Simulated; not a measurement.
# Tm2Ga6, PBE: a self-consistent calculation at fixed positions

Program: an electronic-structure code (development build), plane waves with its own PAW datasets. The cell matches entry 1522288 of the Crystallography Open Database, at 0.999 times its volume per atom.

## Input

Lengths are in Å, energies in eV and positions fractional. Keys for the starting density, mixing and convergence are left out.

```yaml
crystal:
  lattice:
    - [8.37289814, 0.0, 0.0]
    - [0.0, 4.18644907, 0.0]
    - [0.0, 0.0, 4.18644907]
  atoms:
    - { symbol: Tm, position: [0.0, 0.0, 0.0], spin: 2.0 }
    - { symbol: Tm, position: [0.5, 0.0, 0.0], spin: -2.0 }
    - { symbol: Ga, position: [0.0, 0.5, 0.5], spin: 0.0 }
    - { symbol: Ga, position: [0.5, 0.5, 0.5], spin: 0.0 }
    - { symbol: Ga, position: [0.25, 0.0, 0.5], spin: 0.0 }
    - { symbol: Ga, position: [0.75, 0.0, 0.5], spin: 0.0 }
    - { symbol: Ga, position: [0.25, 0.5, 0.0], spin: 0.0 }
    - { symbol: Ga, position: [0.75, 0.5, 0.0], spin: 0.0 }
kpoints:
  mp_grid: { grid: [2, 4, 4], shift: [0.0, 0.0, 0.0] }
magnetization:
  spin_polarized: true
scf:
  occupations: { method: fermi_dirac }
hamiltonian:
  pseudopotentials: { kind: paw }
  xc: pbe
basis:
  ecutwfc: 420
```

## Result

- Free energy: -48525.1644 eV per cell, -6065.6455 eV per atom (its zero depends on the PAW datasets)
- Energy extrapolated to zero smearing: -48524.9480 eV per cell
- Valence electrons: 124
- k-points at the start of the run: 20 (the crystal's symmetry wasn't imposed)
- Spin: collinear
- Total spin moment of the cell: about 0.0 μB

Electrons near each atom are the smooth valence density's integral over a sphere (radii in Å: Tm 1.40, Ga 1.40). The spheres may overlap, only waves up to 11 Å⁻¹ are summed, and the values aren't ionic charges. The spin moments are the program's own, from other spheres that don't overlap.

| Atom | Electrons | Spin moment, μB |
|---|---|---|
| Tm 1 | 21.00 | 1.39 |
| Tm 2 | 21.00 | -1.39 |
| Ga 3 | 12.00 | -0.01 |
| Ga 4 | 12.00 | 0.01 |
| Ga 5 | 12.00 | 0.00 |
| Ga 6 | 12.00 | 0.00 |
| Ga 7 | 12.00 | 0.00 |
| Ga 8 | 12.00 | 0.00 |

Long-wave Fourier components of the smooth valence density, as its integral over the cell times exp(-iG·r), in electrons:

| h k l | d, Å | Re | Im |
|---|---|---|---|
| 0 0 1 | 4.186 | 15.8 | 0.00 |
| 0 1 0 | 4.186 | 15.8 | 0.00 |
| 2 0 0 | 4.186 | 15.8 | 0.00 |
| 0 1 1 | 2.960 | 13.1 | 0.00 |
| 0 1 -1 | 2.960 | 13.1 | 0.00 |
| 2 0 1 | 2.960 | 13.1 | 0.00 |
| 2 0 -1 | 2.960 | 13.1 | 0.00 |
| 2 1 0 | 2.960 | 13.1 | 0.00 |
| 2 -1 0 | 2.960 | 13.1 | 0.00 |
| 2 1 1 | 2.417 | 74.7 | 0.00 |
| 2 1 -1 | 2.417 | 74.7 | 0.00 |
| 2 -1 1 | 2.417 | 74.7 | 0.00 |
| 2 -1 -1 | 2.417 | 74.7 | 0.00 |
| 0 0 2 | 2.093 | 67.0 | 0.00 |

This state isn't known to be the ground state. An open f shell has many self-consistent states, and a run often ends in a higher one.
